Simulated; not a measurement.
# H6Cs2Be2N, r2SCAN: a self-consistent calculation at fixed positions

Program: an electronic-structure code (development build), plane waves with its own PAW datasets. The cell is a crystal's, with a point defect. It was generated, and needn't be a real material.

## Input

Lengths are in Å, energies in eV and positions fractional. Keys for the starting density, mixing and convergence are left out.

```yaml
crystal:
  lattice:
    - [5.187694, 0.008795, 0.094949]
    - [0.010243, 6.064779, 0.041094]
    - [-2.324459, 0.047485, 7.596378]
  atoms:
    - { symbol: H, position: [0.909914, 0.234334, 0.641457] }
    - { symbol: H, position: [0.118379, 0.767908, 0.371079] }
    - { symbol: Cs, position: [0.169292, 0.765746, 0.762278] }
    - { symbol: Cs, position: [0.821354, 0.265544, 0.218751] }
    - { symbol: H, position: [0.6685, 0.478149, 0.822634] }
    - { symbol: H, position: [0.272783, 0.971896, 0.181478] }
    - { symbol: H, position: [0.313011, 0.569103, 0.191753] }
    - { symbol: H, position: [0.677572, 0.062703, 0.831629] }
    - { symbol: Be, position: [0.754291, 0.233887, 0.758992] }
    - { symbol: Be, position: [0.271463, 0.752873, 0.239513] }
    - { symbol: "N", position: [0.515431, 0.568077, 0.523096] }
kpoints:
  mp_grid: { grid: [4, 3, 3], shift: [0.0, 0.5, 0.0] }
magnetization:
  spin_polarized: false
scf:
  occupations: { method: gaussian, width: 0.0117 }
  lower_state_search: "off"
hamiltonian:
  pseudopotentials: { kind: paw }
  xc: r2scan
total_charge: -2
basis:
  ecutwfc: 500
```

## Result

- Free energy: -12029.9829 eV per cell, -1093.6348 eV per atom (its zero depends on the PAW datasets)
- Energy extrapolated to zero smearing: -12029.9823 eV per cell
- Valence electrons: 35
- k-points at the start of the run: 19
- Spin: not polarised

Electrons near each atom are the smooth valence density's integral over a sphere (radii in Å: H 0.66, Cs 1.40, Be 1.31, N 1.02). The spheres may overlap, only waves up to 11 Å⁻¹ are summed, and the values aren't ionic charges.

| Atom | Electrons |
|---|---|
| H 1 | 0.71 |
| H 2 | 0.67 |
| Cs 3 | 6.73 |
| Cs 4 | 6.72 |
| H 5 | 0.62 |
| H 6 | 0.71 |
| H 7 | 0.77 |
| H 8 | 0.75 |
| Be 9 | 2.21 |
| Be 10 | 2.45 |
| N 11 | 4.35 |

Long-wave Fourier components of the smooth valence density, as its integral over the cell times exp(-iG·r), in electrons:

| h k l | d, Å | Re | Im |
|---|---|---|---|
| 0 0 1 | 7.637 | -2.43 | 0.83 |
| 0 1 0 | 6.064 | -4.07 | 2.20 |
| 1 0 0 | 4.988 | 0.69 | 0.34 |
| 1 0 -1 | 4.829 | 0.37 | 0.67 |
| 0 1 1 | 4.781 | -2.36 | -2.12 |
| 0 1 -1 | 4.718 | 10.3 | -3.04 |
| 1 1 0 | 3.866 | 15.8 | -2.86 |
| 1 -1 0 | 3.839 | -7.30 | 0.41 |
| 0 0 2 | 3.819 | -8.74 | -1.98 |
| 1 -1 -1 | 3.780 | -7.59 | -2.41 |
| 1 1 -1 | 3.774 | 0.65 | 1.14 |
| 1 0 1 | 3.733 | 5.02 | -0.17 |
| 1 0 -2 | 3.538 | -6.87 | 0.41 |
| 0 1 2 | 3.251 | -5.42 | 2.22 |

This state isn't known to be the ground state.
